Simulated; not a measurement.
# Nd4Re2Zn10, PBE: a self-consistent calculation at fixed positions

Program: an electronic-structure code (development build), plane waves with its own PAW datasets. The cell is a known structure type with other elements put in, at an estimated volume. It was generated, and needn't be a real material.

## Input

Lengths are in Å, energies in eV and positions fractional. Keys for the starting density, mixing and convergence are left out.

```yaml
crystal:
  lattice:
    - [4.337727, 0.0, 0.0]
    - [2.168863, -8.084237, 0.0]
    - [0.0, 0.0, -8.869899]
  atoms:
    - { symbol: Nd, position: [0.79623, 0.40754, 0.75] }
    - { symbol: Nd, position: [0.20377, 0.59246, 0.25] }
    - { symbol: Nd, position: [0.0, 0.0, 0.0] }
    - { symbol: Nd, position: [0.0, 0.0, 0.5] }
    - { symbol: Re, position: [0.44645, 0.1071, 0.75] }
    - { symbol: Re, position: [0.55355, 0.8929, 0.25] }
    - { symbol: Zn, position: [0.18524, 0.62952, 0.89111] }
    - { symbol: Zn, position: [0.81476, 0.37048, 0.39111] }
    - { symbol: Zn, position: [0.81476, 0.37048, 0.10889] }
    - { symbol: Zn, position: [0.18524, 0.62952, 0.60889] }
    - { symbol: Zn, position: [0.34238, 0.31524, 0.98427] }
    - { symbol: Zn, position: [0.65762, 0.68476, 0.48427] }
    - { symbol: Zn, position: [0.65762, 0.68476, 0.01573] }
    - { symbol: Zn, position: [0.34238, 0.31524, 0.51573] }
    - { symbol: Zn, position: [0.60771, 0.78458, 0.75] }
    - { symbol: Zn, position: [0.39229, 0.21542, 0.25] }
kpoints:
  mp_grid: { grid: [4, 3, 2], shift: [0.0, 0.5, 0.5] }
magnetization:
  spin_polarized: false
scf:
  occupations: { method: fermi_dirac }
  lower_state_search: "off"
hamiltonian:
  pseudopotentials: { kind: paw }
  xc: pbe
basis:
  ecutwfc: 420
```

## Result

- Free energy: -84244.9526 eV per cell, -5265.3095 eV per atom (its zero depends on the PAW datasets)
- Energy extrapolated to zero smearing: -84243.8253 eV per cell
- Valence electrons: 206
- k-points at the start of the run: 7
- Spin: not polarised

Electrons near each atom are the smooth valence density's integral over a sphere (radii in Å: Nd 1.40, Re 1.40, Zn 1.40). The spheres may overlap, only waves up to 11 Å⁻¹ are summed, and the values aren't ionic charges.

| Atom | Electrons |
|---|---|
| Nd 1 | 11.62 |
| Nd 2 | 11.62 |
| Nd 3 | 11.49 |
| Nd 4 | 11.49 |
| Re 5 | 13.41 |
| Re 6 | 13.41 |
| Zn 7 | 11.46 |
| Zn 8 | 11.46 |
| Zn 9 | 11.46 |
| Zn 10 | 11.46 |
| Zn 11 | 11.52 |
| Zn 12 | 11.52 |
| Zn 13 | 11.52 |
| Zn 14 | 11.52 |
| Zn 15 | 11.41 |
| Zn 16 | 11.41 |

Long-wave Fourier components of the smooth valence density, as its integral over the cell times exp(-iG·r), in electrons:

| h k l | d, Å | Re | Im |
|---|---|---|---|
| 0 1 0 | 8.084 | -18.7 | 0.00 |
| 0 1 1 | 5.975 | -8.72 | 0.00 |
| 0 1 -1 | 5.975 | 8.72 | 0.00 |
| 0 0 2 | 4.435 | 4.67 | 0.00 |
| 1 0 0 | 4.190 | -18.5 | 0.00 |
| 1 1 0 | 4.190 | -18.5 | 0.00 |
| 0 2 0 | 4.042 | -16.7 | 0.00 |
| 0 1 2 | 3.888 | -8.98 | 0.00 |
| 0 1 -2 | 3.888 | -8.98 | 0.00 |
| 1 0 1 | 3.788 | 3.87 | 0.00 |
| 1 0 -1 | 3.788 | -3.87 | 0.00 |
| 1 1 1 | 3.788 | -3.87 | 0.00 |
| 1 1 -1 | 3.788 | 3.87 | 0.00 |
| 0 2 1 | 3.678 | 17.4 | 0.00 |

This state isn't known to be the ground state.
